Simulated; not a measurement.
# Tl12Y4, PBE: a self-consistent calculation at fixed positions

Program: an electronic-structure code (development build), plane waves with its own PAW datasets. The cell is strained, with displaced atoms. It was generated, and needn't be a real material.

## Input

Lengths are in Å, energies in eV and positions fractional. Keys for the starting density, mixing and convergence are left out.

```yaml
crystal:
  lattice:
    - [4.619596, 0.008839, -4.607909]
    - [0.023985, 9.314794, 0.006307]
    - [4.658121, 0.015146, 4.646434]
  atoms:
    - { symbol: Tl, position: [0.229715, 0.259653, 0.755639] }
    - { symbol: Tl, position: [0.241908, 0.761114, 0.737742] }
    - { symbol: Tl, position: [0.726784, 0.222562, 0.258701] }
    - { symbol: Tl, position: [0.745662, 0.766483, 0.268118] }
    - { symbol: Tl, position: [0.989461, 0.006009, 0.500071] }
    - { symbol: Tl, position: [0.006806, 0.481118, 0.4857] }
    - { symbol: Tl, position: [0.519095, 0.997095, 0.999772] }
    - { symbol: Tl, position: [0.478656, 0.507067, 0.005586] }
    - { symbol: Tl, position: [0.251734, 0.248611, 0.25838] }
    - { symbol: Tl, position: [0.248561, 0.743052, 0.249489] }
    - { symbol: Tl, position: [0.758042, 0.256326, 0.759799] }
    - { symbol: Tl, position: [0.759629, 0.75874, 0.739179] }
    - { symbol: "Y", position: [0.010746, 0.002247, 0.014402] }
    - { symbol: "Y", position: [0.999556, 0.510135, 0.989008] }
    - { symbol: "Y", position: [0.5024, 0.992651, 0.490306] }
    - { symbol: "Y", position: [0.501022, 0.482531, 0.489797] }
kpoints:
  mp_grid: { grid: [3, 2, 3], shift: [0.0, 0.5, 0.5] }
magnetization:
  spin_polarized: false
scf:
  occupations: { method: fermi_dirac }
  lower_state_search: "off"
hamiltonian:
  pseudopotentials: { kind: paw }
  xc: pbe
basis:
  ecutwfc: 420
```

## Result

- Free energy: -152726.7573 eV per cell, -9545.4223 eV per atom (its zero depends on the PAW datasets)
- Energy extrapolated to zero smearing: -152726.6249 eV per cell
- Valence electrons: 200
- k-points at the start of the run: 9
- Spin: not polarised

Electrons near each atom are the smooth valence density's integral over a sphere (radii in Å: Tl 1.40, Y 1.40). The spheres may overlap, only waves up to 11 Å⁻¹ are summed, and the values aren't ionic charges.

| Atom | Electrons |
|---|---|
| Tl 1 | 11.39 |
| Tl 2 | 11.37 |
| Tl 3 | 11.42 |
| Tl 4 | 11.40 |
| Tl 5 | 11.41 |
| Tl 6 | 11.39 |
| Tl 7 | 11.39 |
| Tl 8 | 11.37 |
| Tl 9 | 11.41 |
| Tl 10 | 11.39 |
| Tl 11 | 11.38 |
| Tl 12 | 11.38 |
| Y 13 | 8.89 |
| Y 14 | 8.87 |
| Y 15 | 8.93 |
| Y 16 | 8.87 |

Long-wave Fourier components of the smooth valence density, as its integral over the cell times exp(-iG·r), in electrons:

| h k l | d, Å | Re | Im |
|---|---|---|---|
| 0 1 0 | 9.315 | 3.34 | -1.17 |
| 0 0 1 | 6.579 | -2.96 | -2.71 |
| 1 0 0 | 6.525 | 1.39 | -0.34 |
| 0 1 1 | 5.386 | -0.59 | -1.58 |
| 0 1 -1 | 5.362 | -0.43 | 2.91 |
| 1 1 0 | 5.351 | -0.48 | 5.91 |
| 1 -1 0 | 5.337 | -0.22 | 7.10 |
| 0 2 0 | 4.657 | -7.73 | 4.31 |
| 1 0 1 | 4.639 | -8.32 | 2.91 |
| 1 0 -1 | 4.627 | -7.61 | -6.58 |
| 1 1 1 | 4.161 | 5.72 | 0.87 |
| 1 -1 -1 | 4.146 | -2.35 | 0.66 |
| 1 -1 1 | 4.144 | -0.24 | -0.61 |
| 1 1 -1 | 4.142 | -3.29 | 1.40 |

This state isn't known to be the ground state.
